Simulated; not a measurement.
# Ge2BLi4, a composed functional: a self-consistent calculation at fixed positions

Program: an electronic-structure code (development build), plane waves with its own PAW datasets. The cell is strained, with displaced atoms. It was generated, and needn't be a real material.

## Input

Lengths are in Å, energies in eV and positions fractional. Keys for the starting density, mixing and convergence are left out.

```yaml
crystal:
  lattice:
    - [4.499598, 0.053362, 0.036069]
    - [-2.203586, 3.938559, -0.005716]
    - [-2.185013, 1.31454, 6.187246]
  atoms:
    - { symbol: Ge, position: [0.403496, 0.573998, 0.232464] }
    - { symbol: Ge, position: [0.228908, 0.702226, 0.78378] }
    - { symbol: B, position: [0.106099, 0.870955, 0.380309] }
    - { symbol: Li, position: [0.841173, 0.181454, 0.509388] }
    - { symbol: Li, position: [0.707793, 0.320529, 0.098698] }
    - { symbol: Li, position: [0.981775, 0.991343, 0.968608] }
    - { symbol: Li, position: [0.552946, 0.453956, 0.632261] }
kpoints:
  mp_grid: { grid: [3, 3, 2], shift: [0, 0, 0] }
magnetization:
  spin_polarized: false
scf:
  occupations: { method: fermi_dirac, width: 0.1488 }
hamiltonian:
  pseudopotentials: { kind: paw }
  xc: { preset: r2scan0, exx: 0.262 }
basis:
  ecutwfc: 500
```

## Result

The hybrid ran on the mesh above. Its free energy and density were then corrected to a 5×5×3 mesh, by adding the change that an r2SCAN run showed between the two meshes.

- Free energy: -9579.2994 eV per cell, -1368.4713 eV per atom (its zero depends on the PAW datasets)
- Valence electrons: 43
- k-points at the start of the run: 10
- Spin: not polarised

Electrons near each atom are the smooth valence density's integral over a sphere (radii in Å: Ge 1.40, B 1.15, Li 1.40). The spheres may overlap, only waves up to 11 Å⁻¹ are summed, and the values aren't ionic charges.

| Atom | Electrons |
|---|---|
| Ge 1 | 12.75 |
| Ge 2 | 12.80 |
| B 3 | 2.16 |
| Li 4 | 2.59 |
| Li 5 | 2.65 |
| Li 6 | 2.68 |
| Li 7 | 2.76 |

Long-wave Fourier components of the smooth valence density, as its integral over the cell times exp(-iG·r), in electrons:

| h k l | d, Å | Re | Im |
|---|---|---|---|
| 0 0 1 | 6.200 | 2.57 | -0.72 |
| 1 0 0 | 3.880 | -5.41 | -13.6 |
| 0 1 0 | 3.873 | -11.8 | 12.5 |
| 1 -1 -1 | 3.784 | -7.56 | 14.2 |
| 0 1 1 | 3.655 | -5.74 | 7.74 |
| 1 0 -1 | 3.616 | -3.95 | -11.0 |
| 1 -1 0 | 3.590 | -4.13 | 8.73 |
| 0 0 2 | 3.100 | -14.6 | 0.21 |
| 1 0 1 | 3.037 | 4.08 | 5.54 |
| 0 1 -1 | 3.008 | 4.00 | -2.22 |
| 1 -1 -2 | 2.961 | 3.88 | -4.27 |
| 0 1 2 | 2.721 | 7.05 | -9.44 |
| 1 -1 1 | 2.698 | 4.85 | -10.7 |
| 1 0 -2 | 2.686 | 3.32 | 9.70 |

This state isn't known to be the ground state.
